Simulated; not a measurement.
# SnMnRh2, r2SCAN: a self-consistent calculation at fixed positions

Program: an electronic-structure code (development build), plane waves with its own PAW datasets. The cell is a known structure type with other elements put in, then strained and with its atoms displaced. It was generated, and needn't be a real material.

## Input

Lengths are in Å, energies in eV and positions fractional. Keys for the starting density, mixing and convergence are left out.

```yaml
crystal:
  lattice:
    - [0.049626, 3.217352, 3.191683]
    - [3.134281, 0.060069, 3.18124]
    - [3.196906, 3.269534, -0.002556]
  atoms:
    - { symbol: Sn, position: [0.54974, 0.498473, 0.446609] }
    - { symbol: Mn, position: [0.981641, 0.002649, 0.97228] }
    - { symbol: Rh, position: [0.208862, 0.28337, 0.230367] }
    - { symbol: Rh, position: [0.748842, 0.737471, 0.793211] }
kpoints:
  mp_grid: { grid: [5, 5, 5], shift: [0.0, 0.0, 0.5] }
magnetization:
  spin_polarized: false
scf:
  occupations: { method: fermi_dirac }
  lower_state_search: "off"
hamiltonian:
  pseudopotentials: { kind: paw }
  xc: r2scan
basis:
  ecutwfc: 500
```

## Result

- Free energy: -22771.5167 eV per cell, -5692.8792 eV per atom (its zero depends on the PAW datasets)
- Energy extrapolated to zero smearing: -22771.3682 eV per cell
- Valence electrons: 63
- k-points at the start of the run: 63
- Spin: not polarised

Electrons near each atom are the smooth valence density's integral over a sphere (radii in Å: Sn 1.40, Mn 1.40, Rh 1.40). The spheres may overlap, only waves up to 11 Å⁻¹ are summed, and the values aren't ionic charges.

| Atom | Electrons |
|---|---|
| Sn 1 | 12.54 |
| Mn 2 | 14.37 |
| Rh 3 | 16.36 |
| Rh 4 | 16.35 |

Long-wave Fourier components of the smooth valence density, as the integral over the cell of the density times exp(-iG·r), in electrons:

| h k l | d, Å | Re | Im |
|---|---|---|---|
| 0 0 1 | 3.717 | 7.36 | -1.50 |
| 1 1 1 | 3.713 | -2.82 | 2.86 |
| 1 0 0 | 3.636 | 5.58 | 4.64 |
| 0 1 0 | 3.620 | -1.44 | -0.06 |
| 1 0 1 | 3.212 | -2.47 | 2.04 |
| 1 1 0 | 3.188 | -3.60 | -3.06 |
| 0 1 1 | 3.139 | -3.53 | 7.72 |
| 1 1 2 | 2.286 | 28.3 | 4.66 |
| 2 1 1 | 2.265 | 28.7 | 3.42 |
| 0 1 -1 | 2.260 | 28.9 | -3.40 |
| 1 0 -1 | 2.241 | 28.4 | -0.86 |
| 1 2 1 | 2.232 | 29.6 | 1.23 |
| 1 -1 0 | 2.206 | 28.2 | 2.14 |
| 2 1 2 | 1.951 | 7.35 | 3.97 |

This state isn't known to be the ground state. Spin polarisation was switched off, and a magnetic state may lie much lower.
